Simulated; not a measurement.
# La2F2O2, PBE: a self-consistent calculation at fixed positions

Program: an electronic-structure code (development build), plane waves with its own PAW datasets. The cell is strained, with displaced atoms. It was generated, and needn't be a real material.

## Input

Lengths are in Å, energies in eV and positions fractional. Keys for the starting density, mixing and convergence are left out.

```yaml
crystal:
  lattice:
    - [4.04163, -0.027222, 0.008964]
    - [-0.027222, 3.973758, -0.039434]
    - [0.012793, -0.056278, 5.743525]
  atoms:
    - { symbol: La, position: [0.486606, 0.004968, 0.781467] }
    - { symbol: La, position: [0.985907, 0.49042, 0.205756] }
    - { symbol: F, position: [0.978559, 0.025406, 0.506439] }
    - { symbol: F, position: [0.522391, 0.481433, 0.462688] }
    - { symbol: O, position: [0.00814, 0.014407, 0.005562] }
    - { symbol: O, position: [0.511137, 0.512331, 0.989884] }
kpoints:
  mp_grid: { grid: [5, 5, 3], shift: [0.5, 0.5, 0.0] }
magnetization:
  spin_polarized: false
scf:
  occupations: { method: fermi_dirac }
  lower_state_search: "off"
hamiltonian:
  pseudopotentials: { kind: paw }
  xc: pbe
basis:
  ecutwfc: 420
```

## Result

- Free energy: -15263.9502 eV per cell, -2543.9917 eV per atom (its zero depends on the PAW datasets)
- Energy extrapolated to zero smearing: -15263.9502 eV per cell
- Valence electrons: 48
- k-points at the start of the run: 38
- Spin: not polarised

Electrons near each atom are the smooth valence density's integral over a sphere (radii in Å: La 1.40, F 0.96, O 0.95). The spheres may overlap, only waves up to 11 Å⁻¹ are summed, and the values aren't ionic charges.

| Atom | Electrons |
|---|---|
| La 1 | 8.31 |
| La 2 | 8.40 |
| F 3 | 6.72 |
| F 4 | 6.73 |
| O 5 | 5.76 |
| O 6 | 5.75 |

Long-wave Fourier components of the smooth valence density, as its integral over the cell times exp(-iG·r), in electrons:

| h k l | d, Å | Re | Im |
|---|---|---|---|
| 0 0 1 | 5.743 | 2.13 | -0.99 |
| 1 0 0 | 4.041 | 0.03 | 1.84 |
| 0 1 0 | 3.973 | -0.05 | -2.32 |
| 1 0 1 | 3.312 | 1.14 | -9.64 |
| 1 0 -1 | 3.298 | -0.67 | 6.68 |
| 0 1 -1 | 3.298 | -0.22 | -8.92 |
| 0 1 1 | 3.238 | -0.76 | 11.5 |
| 0 0 2 | 2.871 | 12.4 | 1.73 |
| 1 -1 0 | 2.853 | 11.8 | -0.14 |
| 1 1 0 | 2.814 | 12.2 | -2.27 |
| 1 -1 1 | 2.572 | -2.90 | -0.95 |
| 1 1 -1 | 2.538 | -2.97 | -0.17 |
| 1 -1 -1 | 2.537 | -2.69 | 0.72 |
| 1 1 1 | 2.516 | -3.44 | -1.96 |

This state isn't known to be the ground state.
